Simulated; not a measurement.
# Cr4Er2, PBE: a self-consistent calculation at fixed positions

Program: an electronic-structure code (development build), plane waves with its own PAW datasets. The cell is a known structure type with other elements put in, at an estimated volume. It was generated, and needn't be a real material.

## Input

Lengths are in Å, energies in eV and positions fractional. Keys for the starting density, mixing and convergence are left out.

```yaml
crystal:
  lattice:
    - [3.82327037, 0.0, 0.0]
    - [0.0, 3.82327037, 0.0]
    - [0.0, 0.0, 6.36839763]
  atoms:
    - { symbol: Cr, position: [0.0, 0.0, 0.0] }
    - { symbol: Cr, position: [0.5, 0.5, 0.0] }
    - { symbol: Cr, position: [0.5, 0.0, 0.67] }
    - { symbol: Cr, position: [0.0, 0.5, 0.33] }
    - { symbol: Er, position: [0.5, 0.0, 0.265] }
    - { symbol: Er, position: [0.0, 0.5, 0.735] }
kpoints:
  mp_grid: { grid: [5, 5, 3], shift: [0.5, 0.5, 0.0] }
magnetization:
  spin_polarized: true
scf:
  occupations: { method: fermi_dirac }
hamiltonian:
  pseudopotentials: { kind: paw }
  xc: pbe
basis:
  ecutwfc: 420
```

## Result

- Free energy: -37678.4109 eV per cell, -6279.7352 eV per atom (its zero depends on the PAW datasets)
- Energy extrapolated to zero smearing: -37678.2361 eV per cell
- Valence electrons: 100
- k-points at the start of the run: 38 (the crystal's symmetry wasn't imposed)
- Spin: collinear
- Total spin moment of the cell: about 0.0 μB

Electrons near each atom are the smooth valence density's integral over a sphere (radii in Å: Cr 1.40, Er 1.40). The spheres may overlap, only waves up to 11 Å⁻¹ are summed, and the values aren't ionic charges. The spin moments are the program's own, from other spheres that don't overlap.

| Atom | Electrons | Spin moment, μB |
|---|---|---|
| Cr 1 | 13.80 | -1.56 |
| Cr 2 | 13.80 | 1.56 |
| Cr 3 | 13.40 | -2.68 |
| Cr 4 | 13.40 | 2.68 |
| Er 5 | 20.64 | 2.57 |
| Er 6 | 20.64 | -2.57 |

Long-wave Fourier components of the smooth valence density, as its integral over the cell times exp(-iG·r), in electrons:

| h k l | d, Å | Re | Im |
|---|---|---|---|
| 0 0 1 | 6.368 | 9.51 | 0.00 |
| 0 1 1 | 3.278 | 0.00 | -13.1 |
| 0 1 -1 | 3.278 | 0.00 | 13.1 |
| 1 0 1 | 3.278 | 0.00 | 13.1 |
| 1 0 -1 | 3.278 | 0.00 | -13.1 |
| 0 0 2 | 3.184 | -20.6 | 0.00 |
| 1 1 0 | 2.704 | -26.8 | 0.00 |
| 1 -1 0 | 2.704 | -26.8 | 0.00 |
| 1 1 1 | 2.489 | 26.4 | 0.00 |
| 1 1 -1 | 2.489 | 26.4 | 0.00 |
| 1 -1 1 | 2.489 | 26.4 | 0.00 |
| 1 -1 -1 | 2.489 | 26.4 | 0.00 |
| 0 1 2 | 2.447 | 0.00 | -8.92 |
| 0 1 -2 | 2.447 | 0.00 | 8.92 |

This state isn't known to be the ground state. An open f shell has many self-consistent states, and a run often ends in a higher one.
